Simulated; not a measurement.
# S4Rb4Mn2, a composed functional: a self-consistent calculation at fixed positions

Program: an electronic-structure code (development build), plane waves with its own PAW datasets. The cell is strained, with displaced atoms. It was generated, and needn't be a real material.

## Input

Lengths are in Å, energies in eV and positions fractional. Keys for the starting density, mixing and convergence are left out.

```yaml
crystal:
  lattice:
    - [0.005765, -0.149619, 6.421132]
    - [7.384458, 0.070314, 0.006519]
    - [3.754238, 6.669667, -3.363462]
  atoms:
    - { symbol: S, position: [0.878259, 0.301481, 0.788317] }
    - { symbol: S, position: [0.106768, 0.702091, 0.204604] }
    - { symbol: S, position: [0.579084, 0.09126, 0.205785] }
    - { symbol: S, position: [0.39069, 0.903121, 0.802493] }
    - { symbol: Rb, position: [0.147339, 0.192195, 0.293385] }
    - { symbol: Rb, position: [0.853154, 0.811824, 0.71371] }
    - { symbol: Rb, position: [0.360651, 0.502845, 0.711127] }
    - { symbol: Rb, position: [0.661739, 0.483415, 0.299916] }
    - { symbol: Mn, position: [0.2651, 0.988377, 0.012703] }
    - { symbol: Mn, position: [0.733854, 0.983755, 0.995931] }
kpoints:
  mp_grid: { grid: [3, 3, 3], shift: [0.5, 0.0, 0.5] }
magnetization:
  spin_polarized: false
scf:
  occupations: { method: cold, width: 0.016 }
  lower_state_search: "off"
hamiltonian:
  pseudopotentials: { kind: paw }
  xc:
    exchange: { pbe: { weight: 1.0, kappa: 0.797, mu: 0.1141 } }
    correlation: pbesol
basis:
  ecutwfc: 420
```

## Result

- Free energy: -24109.9101 eV per cell, -2410.9910 eV per atom (its zero depends on the PAW datasets)
- Energy extrapolated to zero smearing: -24109.9100 eV per cell
- Valence electrons: 90
- k-points at the start of the run: 14
- Spin: not polarised

Electrons near each atom are the smooth valence density's integral over a sphere (radii in Å: S 1.32, Rb 1.40, Mn 1.40). The spheres may overlap, only waves up to 11 Å⁻¹ are summed, and the values aren't ionic charges.

| Atom | Electrons |
|---|---|
| S 1 | 5.16 |
| S 2 | 5.20 |
| S 3 | 5.22 |
| S 4 | 5.24 |
| Rb 5 | 7.46 |
| Rb 6 | 7.46 |
| Rb 7 | 7.46 |
| Rb 8 | 7.46 |
| Mn 9 | 14.15 |
| Mn 10 | 14.10 |

Long-wave Fourier components of the smooth valence density, as its integral over the cell times exp(-iG·r), in electrons:

| h k l | d, Å | Re | Im |
|---|---|---|---|
| 0 0 1 | 6.553 | 25.6 | -0.53 |
| 0 1 1 | 6.487 | 21.8 | 2.27 |
| 0 1 0 | 6.380 | 23.4 | 1.86 |
| 1 0 -1 | 5.873 | -0.55 | -0.33 |
| 1 0 0 | 5.658 | -3.09 | 0.18 |
| 1 1 0 | 4.849 | -1.28 | -0.64 |
| 1 -1 -1 | 4.837 | 1.09 | -1.01 |
| 1 -1 -2 | 3.985 | -3.39 | 0.91 |
| 1 1 -1 | 3.941 | 1.81 | -1.18 |
| 1 1 1 | 3.856 | -8.25 | 1.60 |
| 1 -1 0 | 3.805 | 0.39 | -1.29 |
| 0 1 2 | 3.792 | 31.8 | 0.91 |
| 0 1 -1 | 3.728 | 33.2 | 3.52 |
| 1 0 -2 | 3.693 | 0.58 | -0.06 |

This state isn't known to be the ground state.
